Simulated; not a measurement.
# Na2Ta2Ge2O10, PBE: a self-consistent calculation at fixed positions

Program: an electronic-structure code (development build), plane waves with its own PAW datasets. The cell is strained, with displaced atoms. It was generated, and needn't be a real material.

## Input

Lengths are in Å, energies in eV and positions fractional. Keys for the starting density, mixing and convergence are left out.

```yaml
crystal:
  lattice:
    - [3.393489, 4.463468, 0.035652]
    - [3.518606, -4.559466, -0.041129]
    - [3.150119, -0.101527, -6.768351]
  atoms:
    - { symbol: Na, position: [0.317491, 0.655987, 0.260166] }
    - { symbol: Na, position: [0.669431, 0.315994, 0.742554] }
    - { symbol: Ta, position: [0.024835, 0.008686, 0.99678] }
    - { symbol: Ta, position: [0.998649, 0.00814, 0.486679] }
    - { symbol: Ge, position: [0.330342, 0.691189, 0.763718] }
    - { symbol: Ge, position: [0.69948, 0.332656, 0.247499] }
    - { symbol: O, position: [0.068925, 0.933408, 0.265654] }
    - { symbol: O, position: [0.946645, 0.065983, 0.752457] }
    - { symbol: O, position: [0.629995, 0.767142, 0.592302] }
    - { symbol: O, position: [0.247775, 0.370335, 0.91211] }
    - { symbol: O, position: [0.355912, 0.24459, 0.422089] }
    - { symbol: O, position: [0.756348, 0.614722, 0.092883] }
    - { symbol: O, position: [0.288598, 0.910201, 0.888767] }
    - { symbol: O, position: [0.113933, 0.689189, 0.626628] }
    - { symbol: O, position: [0.677114, 0.103204, 0.118767] }
    - { symbol: O, position: [0.89034, 0.296698, 0.391256] }
kpoints:
  mp_grid: { grid: [4, 4, 3], shift: [0.5, 0.0, 0.0] }
magnetization:
  spin_polarized: false
scf:
  occupations: { method: cold, width: 0.0203 }
  lower_state_search: "off"
hamiltonian:
  pseudopotentials: { kind: paw }
  xc: pbe
basis:
  ecutwfc: 420
```

## Result

- Free energy: -37111.5316 eV per cell, -2319.4707 eV per atom (its zero depends on the PAW datasets)
- Energy extrapolated to zero smearing: -37111.5316 eV per cell
- Valence electrons: 132
- k-points at the start of the run: 24
- Spin: not polarised

Electrons near each atom are the smooth valence density's integral over a sphere (radii in Å: Na 1.40, Ta 1.40, Ge 1.40, O 0.95). The spheres may overlap, only waves up to 11 Å⁻¹ are summed, and the values aren't ionic charges.

| Atom | Electrons |
|---|---|
| Na 1 | 8.28 |
| Na 2 | 8.28 |
| Ta 3 | 11.85 |
| Ta 4 | 12.06 |
| Ge 5 | 14.95 |
| Ge 6 | 15.17 |
| O 7 | 5.88 |
| O 8 | 5.76 |
| O 9 | 5.83 |
| O 10 | 5.82 |
| O 11 | 5.74 |
| O 12 | 5.87 |
| O 13 | 5.89 |
| O 14 | 5.73 |
| O 15 | 5.68 |
| O 16 | 5.89 |

Long-wave Fourier components of the smooth valence density, as its integral over the cell times exp(-iG·r), in electrons:

| h k l | d, Å | Re | Im |
|---|---|---|---|
| 0 0 1 | 6.765 | -0.19 | -0.12 |
| 0 1 0 | 5.189 | 10.2 | -1.93 |
| 1 0 0 | 5.102 | 10.9 | -2.09 |
| 0 1 1 | 5.096 | -13.9 | 2.81 |
| 1 0 1 | 4.945 | 13.2 | -4.13 |
| 1 -1 0 | 4.510 | -1.06 | -0.68 |
| 1 -1 -1 | 3.782 | 11.0 | -2.64 |
| 1 -1 1 | 3.723 | -12.2 | -2.68 |
| 0 1 -1 | 3.547 | 15.0 | -1.60 |
| 1 0 -1 | 3.543 | -17.2 | 0.32 |
| 0 1 2 | 3.459 | 33.9 | -0.08 |
| 1 1 1 | 3.452 | -0.63 | -1.76 |
| 1 0 2 | 3.389 | 38.3 | 1.09 |
| 0 0 2 | 3.383 | -18.4 | 3.49 |

This state isn't known to be the ground state.
